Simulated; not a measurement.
# Li3SbBi2, r2SCAN: a self-consistent calculation at fixed positions

Program: an electronic-structure code (development build), plane waves with its own PAW datasets. The cell is a known structure type with other elements put in, then strained and with its atoms displaced. It was generated, and needn't be a real material.

## Input

Lengths are in Å, energies in eV and positions fractional. Keys for the starting density, mixing and convergence are left out.

```yaml
crystal:
  lattice:
    - [4.650716, -0.052514, -0.001601]
    - [-2.370837, 4.212037, 0.029736]
    - [-0.002568, 0.053613, 7.474259]
  atoms:
    - { symbol: Li, position: [0.366533, 0.666061, 0.635196] }
    - { symbol: Li, position: [0.708392, 0.331406, 0.337012] }
    - { symbol: Li, position: [0.005017, 0.991166, 0.507177] }
    - { symbol: Sb, position: [0.03357, 0.986473, 0.002191] }
    - { symbol: Bi, position: [0.348026, 0.691747, 0.290191] }
    - { symbol: Bi, position: [0.609096, 0.336211, 0.765461] }
kpoints:
  mp_grid: { grid: [5, 4, 3], shift: [0.5, 0.5, 0.5] }
magnetization:
  spin_polarized: false
scf:
  occupations: { method: fermi_dirac, width: 0.0132 }
  lower_state_search: "off"
hamiltonian:
  pseudopotentials: { kind: paw }
  xc: r2scan
basis:
  ecutwfc: 500
```

## Result

- Free energy: -31937.8382 eV per cell, -5322.9730 eV per atom (its zero depends on the PAW datasets)
- Energy extrapolated to zero smearing: -31937.8382 eV per cell
- Valence electrons: 54
- k-points at the start of the run: 30
- Spin: not polarised

Electrons near each atom are the smooth valence density's integral over a sphere (radii in Å: Li 1.40, Sb 1.40, Bi 1.40). The spheres may overlap, only waves up to 11 Å⁻¹ are summed, and the values aren't ionic charges.

| Atom | Electrons |
|---|---|
| Li 1 | 2.82 |
| Li 2 | 2.72 |
| Li 3 | 2.49 |
| Sb 4 | 12.88 |
| Bi 5 | 12.98 |
| Bi 6 | 12.93 |

Long-wave Fourier components of the smooth valence density, as its integral over the cell times exp(-iG·r), in electrons:

| h k l | d, Å | Re | Im |
|---|---|---|---|
| 0 0 1 | 7.474 | 5.68 | -0.04 |
| 0 1 0 | 4.185 | 1.74 | 1.87 |
| 1 -1 0 | 4.103 | 3.05 | -4.36 |
| 1 0 0 | 4.027 | -3.21 | -3.74 |
| 0 0 2 | 3.737 | -6.87 | 5.97 |
| 0 1 1 | 3.673 | 23.9 | -4.13 |
| 0 1 -1 | 3.630 | -4.20 | -0.93 |
| 1 -1 -1 | 3.608 | -4.21 | -10.7 |
| 1 -1 1 | 3.586 | 24.2 | -1.64 |
| 1 0 1 | 3.555 | -0.89 | -2.17 |
| 1 0 -1 | 3.536 | 20.1 | 3.07 |
| 0 1 2 | 2.807 | 17.3 | -0.68 |
| 1 -1 -2 | 2.773 | 13.5 | 2.71 |
| 0 1 -2 | 2.768 | 15.5 | 3.72 |

This state isn't known to be the ground state.
